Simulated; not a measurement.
# Cd2In3S6Br4, PBE: a self-consistent calculation at fixed positions

Program: an electronic-structure code (development build), plane waves with its own PAW datasets. The cell is a crystal's, with a point defect. It was generated, and needn't be a real material.

## Input

Lengths are in Å, energies in eV and positions fractional. Keys for the starting density, mixing and convergence are left out.

```yaml
crystal:
  lattice:
    - [0.000537, 3.896136, 0.016174]
    - [10.258452, -1.946668, 0.009287]
    - [-4.520883, 1.904765, -10.337653]
  atoms:
    - { symbol: Cd, position: [0.366091, 0.1627, 0.454708] }
    - { symbol: Cd, position: [0.636209, 0.853139, 0.547778] }
    - { symbol: In, position: [0.032542, 0.313645, 0.232733] }
    - { symbol: In, position: [0.684904, 0.319377, 0.91737] }
    - { symbol: In, position: [0.344028, 0.68145, 0.085121] }
    - { symbol: S, position: [0.358312, 0.518575, 0.849704] }
    - { symbol: S, position: [0.69363, 0.510826, 0.147027] }
    - { symbol: S, position: [0.092396, 0.169666, 0.990968] }
    - { symbol: S, position: [0.920361, 0.834277, 0.048536] }
    - { symbol: S, position: [0.445392, 0.137866, 0.220092] }
    - { symbol: S, position: [0.572698, 0.870185, 0.78319] }
    - { symbol: Br, position: [0.17951, 0.07874, 0.660065] }
    - { symbol: Br, position: [0.791775, 0.920629, 0.357129] }
    - { symbol: Br, position: [0.924182, 0.350049, 0.558213] }
    - { symbol: Br, position: [0.151384, 0.653978, 0.449868] }
kpoints:
  mp_grid: { grid: [5, 2, 2], shift: [0.5, 0.5, 0.0] }
magnetization:
  spin_polarized: false
scf:
  occupations: { method: fermi_dirac }
  lower_state_search: "off"
hamiltonian:
  pseudopotentials: { kind: paw }
  xc: pbe
total_charge: -1
basis:
  ecutwfc: 420
```

## Result

- Free energy: -49844.7871 eV per cell, -3322.9858 eV per atom (its zero depends on the PAW datasets)
- Energy extrapolated to zero smearing: -49844.6288 eV per cell
- Valence electrons: 144
- k-points at the start of the run: 10
- Spin: not polarised

Electrons near each atom are the smooth valence density's integral over a sphere (radii in Å: Cd 1.40, In 1.40, S 1.32, Br 1.40). The spheres may overlap, only waves up to 11 Å⁻¹ are summed, and the values aren't ionic charges.

| Atom | Electrons |
|---|---|
| Cd 1 | 18.69 |
| Cd 2 | 18.77 |
| In 3 | 11.30 |
| In 4 | 11.22 |
| In 5 | 11.34 |
| S 6 | 5.08 |
| S 7 | 5.21 |
| S 8 | 5.15 |
| S 9 | 5.08 |
| S 10 | 5.22 |
| S 11 | 4.92 |
| Br 12 | 6.09 |
| Br 13 | 6.14 |
| Br 14 | 6.10 |
| Br 15 | 6.12 |

Long-wave Fourier components of the smooth valence density, as its integral over the cell times exp(-iG·r), in electrons:

| h k l | d, Å | Re | Im |
|---|---|---|---|
| 0 0 1 | 10.338 | -14.1 | -12.5 |
| 0 1 0 | 9.393 | 12.2 | -11.2 |
| 0 1 -1 | 8.976 | -21.6 | -5.10 |
| 0 1 1 | 5.875 | -33.7 | 4.19 |
| 0 1 -2 | 5.572 | -10.8 | 8.58 |
| 0 0 2 | 5.169 | 30.6 | -4.90 |
| 0 2 -1 | 5.121 | 13.2 | -10.8 |
| 0 2 0 | 4.697 | -26.7 | 6.94 |
| 0 2 -2 | 4.488 | -22.3 | -6.48 |
| 0 1 2 | 3.913 | 27.5 | 6.71 |
| 1 0 0 | 3.811 | -15.3 | -1.35 |
| 1 -1 1 | 3.804 | -6.59 | 0.25 |
| 0 1 -3 | 3.761 | -12.3 | 5.07 |
| 0 2 1 | 3.746 | -10.7 | 6.79 |

This state isn't known to be the ground state.
